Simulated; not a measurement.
# SmAl2Si2, PBE: a self-consistent calculation at fixed positions

Program: an electronic-structure code (development build), plane waves with its own PAW datasets. The cell is strained, with displaced atoms. It was generated, and needn't be a real material.

## Input

Lengths are in Å, energies in eV and positions fractional. Keys for the starting density, mixing and convergence are left out.

```yaml
crystal:
  lattice:
    - [4.151904, 0.025605, 0.041263]
    - [-2.053778, 3.695735, -0.029875]
    - [0.066018, -0.017077, 6.649681]
  atoms:
    - { symbol: Sm, position: [0.009527, 0.000741, 0.001371] }
    - { symbol: Al, position: [0.338402, 0.677924, 0.644384] }
    - { symbol: Al, position: [0.668792, 0.323749, 0.362681] }
    - { symbol: Si, position: [0.326812, 0.662436, 0.268642] }
    - { symbol: Si, position: [0.681417, 0.345317, 0.7357] }
kpoints:
  mp_grid: { grid: [5, 5, 3], shift: [0.5, 0.5, 0.5] }
magnetization:
  spin_polarized: false
scf:
  occupations: { method: fermi_dirac }
  lower_state_search: "off"
hamiltonian:
  pseudopotentials: { kind: paw }
  xc: pbe
basis:
  ecutwfc: 420
```

## Result

- Free energy: -10588.6173 eV per cell, -2117.7235 eV per atom (its zero depends on the PAW datasets)
- Energy extrapolated to zero smearing: -10588.2108 eV per cell
- Valence electrons: 30
- k-points at the start of the run: 38
- Spin: not polarised

Electrons near each atom are the smooth valence density's integral over a sphere (radii in Å: Sm 1.40, Al 1.40, Si 1.40). The spheres may overlap, only waves up to 11 Å⁻¹ are summed, and the values aren't ionic charges.

| Atom | Electrons |
|---|---|
| Sm 1 | 13.73 |
| Al 2 | 2.20 |
| Al 3 | 2.20 |
| Si 4 | 3.51 |
| Si 5 | 3.53 |

Long-wave Fourier components of the smooth valence density, as the integral over the cell of the density times exp(-iG·r), in electrons:

| h k l | d, Å | Re | Im |
|---|---|---|---|
| 0 0 1 | 6.649 | 10.4 | -0.05 |
| 0 1 0 | 3.708 | 7.51 | 0.01 |
| 1 0 0 | 3.641 | 7.69 | -0.55 |
| 1 -1 0 | 3.604 | 7.33 | -0.55 |
| 0 0 2 | 3.324 | 6.39 | -0.07 |
| 0 1 -1 | 3.246 | 8.45 | 0.09 |
| 0 1 1 | 3.231 | 11.1 | -0.20 |
| 1 0 1 | 3.214 | 8.17 | -0.60 |
| 1 -1 1 | 3.195 | 11.2 | -0.60 |
| 1 0 -1 | 3.174 | 11.1 | -0.50 |
| 1 -1 -1 | 3.142 | 8.16 | -0.44 |
| 0 1 -2 | 2.482 | 7.62 | 0.08 |
| 1 0 2 | 2.474 | 7.46 | -0.56 |
| 0 1 2 | 2.469 | 7.50 | -0.18 |

This state isn't known to be the ground state. Spin polarisation was switched off, and a magnetic state may lie much lower.
